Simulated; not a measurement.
# NaLaO2, a composed functional: a self-consistent calculation at fixed positions

Program: an electronic-structure code (development build), plane waves with its own PAW datasets. The cell is a known structure type with other elements put in, then strained and with its atoms displaced. It was generated, and needn't be a real material.

## Input

Lengths are in Å, energies in eV and positions fractional. Keys for the starting density, mixing and convergence are left out.

```yaml
crystal:
  lattice:
    - [3.401051, -0.023909, -0.024602]
    - [-1.721231, 2.944608, 0.016457]
    - [-1.748897, 0.997593, 5.722575]
  atoms:
    - { symbol: Na, position: [0.982329, 0.958265, 0.01882] }
    - { symbol: La, position: [0.494591, 0.525803, 0.481851] }
    - { symbol: O, position: [0.227604, 0.747671, 0.712709] }
    - { symbol: O, position: [0.739905, 0.227014, 0.279997] }
kpoints:
  mp_grid: { grid: [6, 6, 3], shift: [0.0, 0.5, 0.0] }
magnetization:
  spin_polarized: false
scf:
  occupations: { method: fermi_dirac }
  lower_state_search: "off"
hamiltonian:
  pseudopotentials: { kind: paw }
  xc: { exchange: pbe, correlation: pbe }
basis:
  ecutwfc: 420
```

## Result

- Free energy: -8875.9243 eV per cell, -2218.9811 eV per atom (its zero depends on the PAW datasets)
- Energy extrapolated to zero smearing: -8875.9243 eV per cell
- Valence electrons: 32
- k-points at the start of the run: 54
- Spin: not polarised

Electrons near each atom are the smooth valence density's integral over a sphere (radii in Å: Na 1.40, La 1.40, O 0.95). The spheres may overlap, only waves up to 11 Å⁻¹ are summed, and the values aren't ionic charges.

| Atom | Electrons |
|---|---|
| Na 1 | 8.37 |
| La 2 | 8.65 |
| O 3 | 5.69 |
| O 4 | 5.77 |

Long-wave Fourier components of the smooth valence density, as its integral over the cell times exp(-iG·r), in electrons:

| h k l | d, Å | Re | Im |
|---|---|---|---|
| 0 0 1 | 5.708 | -2.41 | -1.86 |
| 1 -1 -1 | 2.924 | 3.65 | -0.55 |
| 0 1 0 | 2.889 | 3.12 | 2.37 |
| 1 0 0 | 2.877 | 3.03 | 0.64 |
| 0 0 2 | 2.854 | 1.96 | -1.01 |
| 1 -1 0 | 2.785 | 1.28 | -0.47 |
| 1 0 -1 | 2.777 | 1.34 | 0.50 |
| 0 1 1 | 2.776 | 1.43 | -0.12 |
| 1 -1 -2 | 2.451 | 16.2 | 0.23 |
| 0 1 -1 | 2.416 | 15.6 | 1.92 |
| 1 0 1 | 2.402 | 16.0 | 1.30 |
| 1 0 -2 | 2.236 | 5.96 | 2.51 |
| 0 1 2 | 2.231 | 6.08 | 0.33 |
| 1 -1 1 | 2.224 | 5.71 | -2.06 |

This state isn't known to be the ground state.
